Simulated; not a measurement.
# Ca2Si4O10, r2SCAN: a self-consistent calculation at fixed positions

Program: an electronic-structure code (development build), plane waves with its own PAW datasets. The cell is strained, with displaced atoms. It was generated, and needn't be a real material.

## Input

Lengths are in Å, energies in eV and positions fractional. Keys for the starting density, mixing and convergence are left out.

```yaml
crystal:
  lattice:
    - [-6.647644, 0.014437, -0.071375]
    - [-1.226741, -4.24657, 2.914965]
    - [-1.245258, 4.242521, 2.901211]
  atoms:
    - { symbol: Ca, position: [0.749258, 0.828286, 0.676156] }
    - { symbol: Ca, position: [0.242846, 0.17757, 0.336475] }
    - { symbol: Si, position: [0.495814, 0.50177, 0.001333] }
    - { symbol: Si, position: [0.997144, 0.497129, 0.989828] }
    - { symbol: Si, position: [0.256301, 0.799835, 0.678369] }
    - { symbol: Si, position: [0.753753, 0.17294, 0.324474] }
    - { symbol: O, position: [0.252871, 0.432902, 0.055677] }
    - { symbol: O, position: [0.761045, 0.560333, 0.944988] }
    - { symbol: O, position: [0.093151, 0.140267, 0.776022] }
    - { symbol: O, position: [0.396212, 0.748163, 0.36553] }
    - { symbol: O, position: [0.909189, 0.864516, 0.238275] }
    - { symbol: O, position: [0.575898, 0.268636, 0.627084] }
    - { symbol: O, position: [0.601025, 0.192066, 0.093558] }
    - { symbol: O, position: [0.905161, 0.39514, 0.285995] }
    - { symbol: O, position: [0.391404, 0.787476, 0.885137] }
    - { symbol: O, position: [0.108546, 0.592863, 0.699037] }
kpoints:
  mp_grid: { grid: [3, 4, 4], shift: [0.0, 0.0, 0.5] }
magnetization:
  spin_polarized: false
scf:
  occupations: { method: methfessel_paxton, width: 0.0329 }
  lower_state_search: "off"
hamiltonian:
  pseudopotentials: { kind: paw }
  xc: r2scan
basis:
  ecutwfc: 500
```

## Result

- Free energy: -11908.1278 eV per cell, -744.2580 eV per atom (its zero depends on the PAW datasets)
- Energy extrapolated to zero smearing: -11908.1278 eV per cell
- Valence electrons: 96
- k-points at the start of the run: 24
- Spin: not polarised

Electrons near each atom are the smooth valence density's integral over a sphere (radii in Å: Ca 1.40, Si 1.40, O 0.95). The spheres may overlap, only waves up to 11 Å⁻¹ are summed, and the values aren't ionic charges.

| Atom | Electrons |
|---|---|
| Ca 1 | 8.60 |
| Ca 2 | 8.64 |
| Si 3 | 5.55 |
| Si 4 | 6.47 |
| Si 5 | 7.13 |
| Si 6 | 6.56 |
| O 7 | 5.96 |
| O 8 | 5.99 |
| O 9 | 5.91 |
| O 10 | 5.95 |
| O 11 | 5.95 |
| O 12 | 5.92 |
| O 13 | 5.87 |
| O 14 | 5.91 |
| O 15 | 5.99 |
| O 16 | 5.98 |

Long-wave Fourier components of the smooth valence density, as its integral over the cell times exp(-iG·r), in electrons:

| h k l | d, Å | Re | Im |
|---|---|---|---|
| 1 0 0 | 6.146 | 0.70 | -1.59 |
| 0 1 0 | 4.820 | -5.13 | -0.49 |
| 0 0 1 | 4.806 | 5.00 | 0.58 |
| 1 0 1 | 4.548 | -2.89 | -0.04 |
| 1 1 0 | 4.542 | -5.69 | 0.71 |
| 0 1 -1 | 4.245 | 1.34 | 0.47 |
| 1 -1 1 | 3.501 | -1.40 | 0.54 |
| 1 1 -1 | 3.484 | 0.90 | -0.17 |
| 1 -1 0 | 3.323 | -0.47 | 1.08 |
| 1 0 -1 | 3.311 | -0.19 | 2.02 |
| 1 1 1 | 3.144 | -0.58 | -0.33 |
| 2 0 0 | 3.073 | -8.46 | 1.01 |
| 2 0 1 | 3.067 | 15.2 | 0.42 |
| 2 1 0 | 3.059 | -17.1 | -2.83 |

This state isn't known to be the ground state.
